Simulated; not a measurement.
# NaBr6YCs2, PBE: a self-consistent calculation at fixed positions

Program: an electronic-structure code (development build), plane waves with its own PAW datasets. The cell matches entry 4344488 of the Crystallography Open Database, at 1.045 times its volume per atom.

## Input

Lengths are in Å, energies in eV and positions fractional. Keys for the starting density, mixing and convergence are left out.

```yaml
crystal:
  lattice:
    - [0.0, 5.735649, 5.735649]
    - [5.735649, 0.0, 5.735649]
    - [5.735649, 5.735649, 0.0]
  atoms:
    - { symbol: Na, position: [0.5, 0.5, 0.5] }
    - { symbol: Br, position: [0.7554, 0.2446, 0.2446] }
    - { symbol: Br, position: [0.2446, 0.7554, 0.2446] }
    - { symbol: Br, position: [0.2446, 0.7554, 0.7554] }
    - { symbol: Br, position: [0.7554, 0.2446, 0.7554] }
    - { symbol: Br, position: [0.2446, 0.2446, 0.7554] }
    - { symbol: Br, position: [0.7554, 0.7554, 0.2446] }
    - { symbol: "Y", position: [0.0, 0.0, 0.0] }
    - { symbol: Cs, position: [0.25, 0.25, 0.25] }
    - { symbol: Cs, position: [0.75, 0.75, 0.75] }
kpoints:
  mp_grid: { grid: [3, 3, 3], shift: [0.0, 0.0, 0.0] }
magnetization:
  spin_polarized: false
scf:
  occupations: { method: gaussian, width: 0.0252 }
  lower_state_search: "off"
hamiltonian:
  pseudopotentials: { kind: paw }
  xc: pbe
basis:
  ecutwfc: 420
```

## Result

- Free energy: -33394.3164 eV per cell, -3339.4316 eV per atom (its zero depends on the PAW datasets)
- Energy extrapolated to zero smearing: -33394.3164 eV per cell
- Valence electrons: 80
- k-points at the start of the run: 4
- Spin: not polarised

Electrons near each atom are the smooth valence density's integral over a sphere (radii in Å: Na 1.40, Br 1.40, Y 1.40, Cs 1.40). The spheres may overlap, only waves up to 11 Å⁻¹ are summed, and the values aren't ionic charges.

| Atom | Electrons |
|---|---|
| Na 1 | 8.23 |
| Br 2 | 6.11 |
| Br 3 | 6.11 |
| Br 4 | 6.11 |
| Br 5 | 6.11 |
| Br 6 | 6.11 |
| Br 7 | 6.11 |
| Y 8 | 8.76 |
| Cs 9 | 6.67 |
| Cs 10 | 6.67 |

Long-wave Fourier components of the smooth valence density, as its integral over the cell times exp(-iG·r), in electrons:

| h k l | d, Å | Re | Im |
|---|---|---|---|
| 0 0 1 | 6.623 | 1.99 | 0.00 |
| 0 1 0 | 6.623 | 1.99 | 0.00 |
| 1 0 0 | 6.623 | 1.99 | 0.00 |
| 1 1 1 | 6.623 | 1.99 | 0.00 |
| 0 1 1 | 5.736 | 14.9 | 0.00 |
| 1 0 1 | 5.736 | 14.9 | 0.00 |
| 1 1 0 | 5.736 | 14.9 | 0.00 |
| 0 1 -1 | 4.056 | 14.8 | 0.00 |
| 1 0 -1 | 4.056 | 14.8 | 0.00 |
| 1 1 2 | 4.056 | 14.8 | 0.00 |
| 1 -1 0 | 4.056 | 14.8 | 0.00 |
| 1 2 1 | 4.056 | 14.8 | 0.00 |
| 2 1 1 | 4.056 | 14.8 | 0.00 |
| 0 1 2 | 3.459 | -1.25 | 0.00 |

This state isn't known to be the ground state.
